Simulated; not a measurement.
# C4O4, r2SCAN: a self-consistent calculation at fixed positions

Program: an electronic-structure code (development build), plane waves with its own PAW datasets. The cell matches entry 1010305 of the Crystallography Open Database, at 1.000 times its volume per atom.

## Input

Lengths are in Å, energies in eV and positions fractional. Keys for the starting density, mixing and convergence are left out.

```yaml
crystal:
  lattice:
    - [5.63, 0.0, 0.0]
    - [0.0, 5.63, 0.0]
    - [0.0, 0.0, 5.63]
  atoms:
    - { symbol: C, position: [0.958, 0.958, 0.958] }
    - { symbol: C, position: [0.542, 0.042, 0.458] }
    - { symbol: C, position: [0.458, 0.542, 0.042] }
    - { symbol: C, position: [0.042, 0.458, 0.542] }
    - { symbol: O, position: [0.067, 0.067, 0.067] }
    - { symbol: O, position: [0.433, 0.933, 0.567] }
    - { symbol: O, position: [0.567, 0.433, 0.933] }
    - { symbol: O, position: [0.933, 0.567, 0.433] }
kpoints:
  mp_grid: { grid: [3, 3, 3], shift: [0.5, 0.5, 0.5] }
magnetization:
  spin_polarized: false
scf:
  occupations: { method: fermi_dirac }
  lower_state_search: "off"
hamiltonian:
  pseudopotentials: { kind: paw }
  xc: r2scan
basis:
  ecutwfc: 500
```

## Result

- Free energy: -3272.3590 eV per cell, -409.0449 eV per atom (its zero depends on the PAW datasets)
- Energy extrapolated to zero smearing: -3272.3590 eV per cell
- Valence electrons: 40
- k-points at the start of the run: 4
- Spin: not polarised

Electrons near each atom are the smooth valence density's integral over a sphere (radii in Å: C 1.06, O 0.95). The spheres may overlap, only waves up to 11 Å⁻¹ are summed, and the values aren't ionic charges.

| Atom | Electrons |
|---|---|
| C 1 | 5.14 |
| C 2 | 5.14 |
| C 3 | 5.14 |
| C 4 | 5.14 |
| O 5 | 6.15 |
| O 6 | 6.15 |
| O 7 | 6.15 |
| O 8 | 6.15 |

Long-wave Fourier components of the smooth valence density, as its integral over the cell times exp(-iG·r), in electrons:

| h k l | d, Å | Re | Im |
|---|---|---|---|
| 0 1 1 | 3.981 | 0.00 | -4.46 |
| 0 1 -1 | 3.981 | 0.00 | -4.46 |
| 1 0 1 | 3.981 | 0.00 | -4.46 |
| 1 0 -1 | 3.981 | 0.00 | 4.46 |
| 1 1 0 | 3.981 | 0.00 | -4.46 |
| 1 -1 0 | 3.981 | 0.00 | -4.46 |
| 1 1 1 | 3.251 | 22.2 | 0.91 |
| 1 1 -1 | 3.251 | 22.2 | -0.91 |
| 1 -1 1 | 3.251 | 22.2 | -0.91 |
| 1 -1 -1 | 3.251 | 22.2 | 0.91 |
| 0 0 2 | 2.815 | 17.9 | 0.00 |
| 0 2 0 | 2.815 | 17.9 | 0.00 |
| 2 0 0 | 2.815 | 17.9 | 0.00 |
| 0 1 2 | 2.518 | 0.00 | -6.81 |

This state isn't known to be the ground state.
